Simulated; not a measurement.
# YbGe2Al2, PBE: a self-consistent calculation at fixed positions

Program: an electronic-structure code (development build), plane waves with its own PAW datasets. The cell is strained, with displaced atoms. It was generated, and needn't be a real material.

## Input

Lengths are in Å, energies in eV and positions fractional. Keys for the starting density, mixing and convergence are left out.

```yaml
crystal:
  lattice:
    - [2.054698, 3.617833, 0.024347]
    - [-2.119471, 3.65523, -0.007318]
    - [0.053459, 0.016599, 7.001498]
  atoms:
    - { symbol: Yb, position: [0.040897, 0.979865, 0.958596] }
    - { symbol: Ge, position: [0.397959, 0.263243, 0.760024] }
    - { symbol: Ge, position: [0.663959, 0.638156, 0.29473] }
    - { symbol: Al, position: [0.321609, 0.382044, 0.352408] }
    - { symbol: Al, position: [0.646566, 0.66174, 0.60691] }
kpoints:
  mp_grid: { grid: [5, 5, 3], shift: [0.0, 0.5, 0.0] }
magnetization:
  spin_polarized: false
scf:
  occupations: { method: fermi_dirac }
  lower_state_search: "off"
hamiltonian:
  pseudopotentials: { kind: paw }
  xc: pbe
basis:
  ecutwfc: 420
```

## Result

- Free energy: -23460.2824 eV per cell, -4692.0565 eV per atom (its zero depends on the PAW datasets)
- Energy extrapolated to zero smearing: -23460.2322 eV per cell
- Valence electrons: 58
- k-points at the start of the run: 38
- Spin: not polarised

Electrons near each atom are the smooth valence density's integral over a sphere (radii in Å: Yb 1.40, Ge 1.40, Al 1.40). The spheres may overlap, only waves up to 11 Å⁻¹ are summed, and the values aren't ionic charges.

| Atom | Electrons |
|---|---|
| Yb 1 | 22.08 |
| Ge 2 | 13.24 |
| Ge 3 | 13.45 |
| Al 4 | 2.22 |
| Al 5 | 2.31 |

Long-wave Fourier components of the smooth valence density, as its integral over the cell times exp(-iG·r), in electrons:

| h k l | d, Å | Re | Im |
|---|---|---|---|
| 0 0 1 | 7.001 | 15.4 | 5.78 |
| 0 1 0 | 3.648 | 8.97 | -0.07 |
| 1 1 0 | 3.636 | 8.24 | -3.45 |
| 1 0 0 | 3.592 | 2.42 | -1.88 |
| 0 0 2 | 3.500 | -4.04 | 15.9 |
| 0 1 -1 | 3.250 | 2.47 | -11.0 |
| 1 1 1 | 3.233 | 0.85 | 3.35 |
| 0 1 1 | 3.221 | 35.0 | 9.12 |
| 1 1 -1 | 3.220 | 33.6 | -0.94 |
| 1 0 1 | 3.216 | 32.1 | -5.92 |
| 1 0 -1 | 3.176 | 2.58 | -8.21 |
| 0 1 -2 | 2.540 | 21.4 | 0.61 |
| 1 1 2 | 2.528 | 23.7 | 3.09 |
| 1 0 2 | 2.527 | 21.8 | -0.50 |

This state isn't known to be the ground state.
